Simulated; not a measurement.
# Pd2Cl4Br, a composed functional: a self-consistent calculation at fixed positions

Program: an electronic-structure code (development build), plane waves with its own PAW datasets. The cell is a crystal's, with a point defect. It was generated, and needn't be a real material.

## Input

Lengths are in Å, energies in eV and positions fractional. Keys for the starting density, mixing and convergence are left out.

```yaml
crystal:
  lattice:
    - [4.145833, -0.195404, 0.006237]
    - [-0.171299, 3.740728, -0.090287]
    - [0.018008, -0.297351, 11.335757]
  atoms:
    - { symbol: Pd, position: [0.009099, 0.468365, 0.998076] }
    - { symbol: Pd, position: [0.516738, 0.989889, 0.505295] }
    - { symbol: Cl, position: [0.184193, 0.009365, 0.127355] }
    - { symbol: Cl, position: [0.329795, 0.497997, 0.620236] }
    - { symbol: Cl, position: [0.6478, 0.516047, 0.363715] }
    - { symbol: Cl, position: [0.845899, 0.048814, 0.867013] }
    - { symbol: Br, position: [0.349126, 0.240384, 0.82082] }
kpoints:
  mp_grid: { grid: [4, 5, 2], shift: [0.5, 0.0, 0.0] }
magnetization:
  spin_polarized: false
scf:
  occupations: { method: fermi_dirac }
  lower_state_search: "off"
hamiltonian:
  pseudopotentials: { kind: paw }
  xc: { exchange: r2scan, correlation: pbe }
total_charge: 2
basis:
  ecutwfc: 500
```

## Result

- Free energy: -21105.0198 eV per cell, -3015.0028 eV per atom (its zero depends on the PAW datasets)
- Energy extrapolated to zero smearing: -21104.9089 eV per cell
- Valence electrons: 69
- k-points at the start of the run: 20
- Spin: not polarised

Electrons near each atom are the smooth valence density's integral over a sphere (radii in Å: Pd 1.40, Cl 1.28, Br 1.40). The spheres may overlap, only waves up to 11 Å⁻¹ are summed, and the values aren't ionic charges.

| Atom | Electrons |
|---|---|
| Pd 1 | 17.05 |
| Pd 2 | 16.81 |
| Cl 3 | 5.98 |
| Cl 4 | 6.14 |
| Cl 5 | 5.94 |
| Cl 6 | 6.38 |
| Br 7 | 6.12 |

Long-wave Fourier components of the smooth valence density, as its integral over the cell times exp(-iG·r), in electrons:

| h k l | d, Å | Re | Im |
|---|---|---|---|
| 0 0 1 | 11.325 | 2.63 | 6.18 |
| 0 0 2 | 5.663 | 26.6 | 3.23 |
| 1 0 0 | 4.133 | -2.91 | -3.67 |
| 1 0 -1 | 3.883 | 29.6 | -2.25 |
| 1 0 1 | 3.882 | 34.8 | -4.77 |
| 0 0 3 | 3.775 | -3.75 | 1.57 |
| 0 1 0 | 3.725 | 0.18 | -6.67 |
| 0 1 -1 | 3.592 | -18.4 | -6.87 |
| 0 1 1 | 3.487 | -9.83 | -5.53 |
| 1 0 -2 | 3.339 | 12.1 | 1.44 |
| 1 0 2 | 3.338 | -9.66 | 1.22 |
| 0 1 -2 | 3.186 | -3.04 | 1.46 |
| 0 1 2 | 3.043 | 2.61 | -1.08 |
| 1 -1 0 | 2.904 | -13.8 | 3.86 |

This state isn't known to be the ground state.
